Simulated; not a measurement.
# U2Si4, r2SCAN: a self-consistent calculation at fixed positions

Program: an electronic-structure code (development build), plane waves with its own PAW datasets. The cell matches entry 1530705 of the Crystallography Open Database, at 1.028 times its volume per atom.

## Input

Lengths are in Å, energies in eV and positions fractional. Keys for the starting density, mixing and convergence are left out.

```yaml
crystal:
  lattice:
    - [-1.97927082, 1.97927082, 7.14293705]
    - [1.97927082, -1.97927082, 7.14293705]
    - [1.97927082, 1.97927082, -7.14293705]
  atoms:
    - { symbol: U, position: [0.0, 0.0, 0.0] }
    - { symbol: U, position: [0.75, 0.25, 0.5] }
    - { symbol: Si, position: [0.41, 0.41, 0.0] }
    - { symbol: Si, position: [0.16, 0.66, 0.5] }
    - { symbol: Si, position: [0.34, 0.84, 0.5] }
    - { symbol: Si, position: [0.59, 0.59, 0.0] }
kpoints:
  mp_grid: { grid: [5, 5, 6], shift: [0.0, 0.0, 0.0] }
magnetization:
  spin_polarized: false
scf:
  occupations: { method: gaussian, width: 0.0442 }
  lower_state_search: standard
hamiltonian:
  pseudopotentials: { kind: paw }
  xc: r2scan
basis:
  ecutwfc: 500
```

## Result

- Free energy: -30755.3713 eV per cell, -5125.8952 eV per atom (its zero depends on the PAW datasets)
- Energy extrapolated to zero smearing: -30755.3663 eV per cell
- Valence electrons: 44
- k-points at the start of the run: 48
- Spin: not polarised

Electrons near each atom are the smooth valence density's integral over a sphere (radii in Å: U 1.40, Si 1.40). The spheres may overlap, only waves up to 11 Å⁻¹ are summed, and the values aren't ionic charges.

| Atom | Electrons |
|---|---|
| U 1 | 10.84 |
| U 2 | 10.84 |
| Si 3 | 3.82 |
| Si 4 | 3.82 |
| Si 5 | 3.82 |
| Si 6 | 3.82 |

Long-wave Fourier components of the smooth valence density, as the integral over the cell of the density times exp(-iG·r), in electrons:

| h k l | d, Å | Re | Im |
|---|---|---|---|
| 0 1 0 | 3.815 | 4.45 | -4.45 |
| 0 1 -1 | 3.815 | 4.45 | 4.45 |
| 1 0 0 | 3.815 | 4.45 | 4.45 |
| 1 0 -1 | 3.815 | 4.45 | -4.45 |
| 2 2 -2 | 3.571 | 9.73 | 0.00 |
| 1 2 -2 | 3.044 | 5.81 | -5.81 |
| 1 2 -1 | 3.044 | 5.81 | 5.81 |
| 2 1 -2 | 3.044 | 5.81 | 5.81 |
| 2 1 -1 | 3.044 | 5.81 | -5.81 |
| 2 0 -1 | 2.606 | 9.14 | 0.00 |
| 0 2 -1 | 2.606 | 9.14 | 0.00 |
| 1 1 0 | 2.606 | 9.13 | 0.00 |
| 1 1 -2 | 2.606 | 9.13 | 0.00 |
| 2 3 -3 | 2.317 | 3.70 | 3.70 |

This state isn't known to be the ground state.
